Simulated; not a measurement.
# RbIO3, PBE0: a self-consistent calculation at fixed positions

Program: an electronic-structure code (development build), plane waves with its own PAW datasets. The cell is strained, with displaced atoms. It was generated, and needn't be a real material.

## Input

Lengths are in Å, energies in eV and positions fractional. Keys for the starting density, mixing and convergence are left out.

```yaml
crystal:
  lattice:
    - [4.442929, 0.065863, -0.091251]
    - [0.065863, 4.640367, 0.003358]
    - [-0.091251, 0.003358, 4.622305]
  atoms:
    - { symbol: Rb, position: [0.048793, 0.016595, 0.052316] }
    - { symbol: I, position: [0.498956, 0.53023, 0.518024] }
    - { symbol: O, position: [0.466466, 0.467638, 0.946318] }
    - { symbol: O, position: [0.991615, 0.512771, 0.498862] }
    - { symbol: O, position: [0.489002, 0.030475, 0.519256] }
kpoints:
  mp_grid: { grid: [2, 2, 2], shift: [0, 0, 0] }
magnetization:
  spin_polarized: false
scf:
  occupations: { method: methfessel_paxton, width: 0.0462 }
hamiltonian:
  pseudopotentials: { kind: paw }
  xc: pbe0
basis:
  ecutwfc: 420
```

## Result

The hybrid ran on the mesh above. Its free energy and density were then corrected to a 4×4×4 mesh, by adding the change that a PBE run showed between the two meshes.

- Free energy: -12481.6374 eV per cell, -2496.3275 eV per atom (its zero depends on the PAW datasets)
- Valence electrons: 44
- k-points at the start of the run: 8
- Spin: not polarised

Electrons near each atom are the smooth valence density's integral over a sphere (radii in Å: Rb 1.40, I 1.40, O 0.95). The spheres may overlap, only waves up to 11 Å⁻¹ are summed, and the values aren't ionic charges.

| Atom | Electrons |
|---|---|
| Rb 1 | 7.47 |
| I 2 | 14.72 |
| O 3 | 5.55 |
| O 4 | 5.54 |
| O 5 | 5.48 |

Long-wave Fourier components of the smooth valence density, as the integral over the cell of the density times exp(-iG·r), in electrons:

| h k l | d, Å | Re | Im |
|---|---|---|---|
| 0 1 0 | 4.639 | -11.7 | 0.07 |
| 0 0 1 | 4.619 | -12.5 | 1.85 |
| 1 0 0 | 4.439 | -12.0 | -3.12 |
| 0 1 1 | 3.277 | 10.3 | -6.40 |
| 0 1 -1 | 3.269 | 10.1 | 0.78 |
| 1 0 -1 | 3.267 | 10.1 | 2.61 |
| 1 1 0 | 3.255 | 9.32 | -1.17 |
| 1 -1 0 | 3.162 | 9.84 | -0.68 |
| 1 0 1 | 3.138 | 9.66 | -6.61 |
| 1 1 -1 | 2.696 | 7.05 | 0.52 |
| 1 -1 -1 | 2.647 | 6.70 | -1.56 |
| 1 1 1 | 2.626 | 5.06 | 1.94 |
| 1 -1 1 | 2.573 | 5.86 | 0.05 |
| 0 2 0 | 2.319 | 20.0 | -4.00 |

This state isn't known to be the ground state.
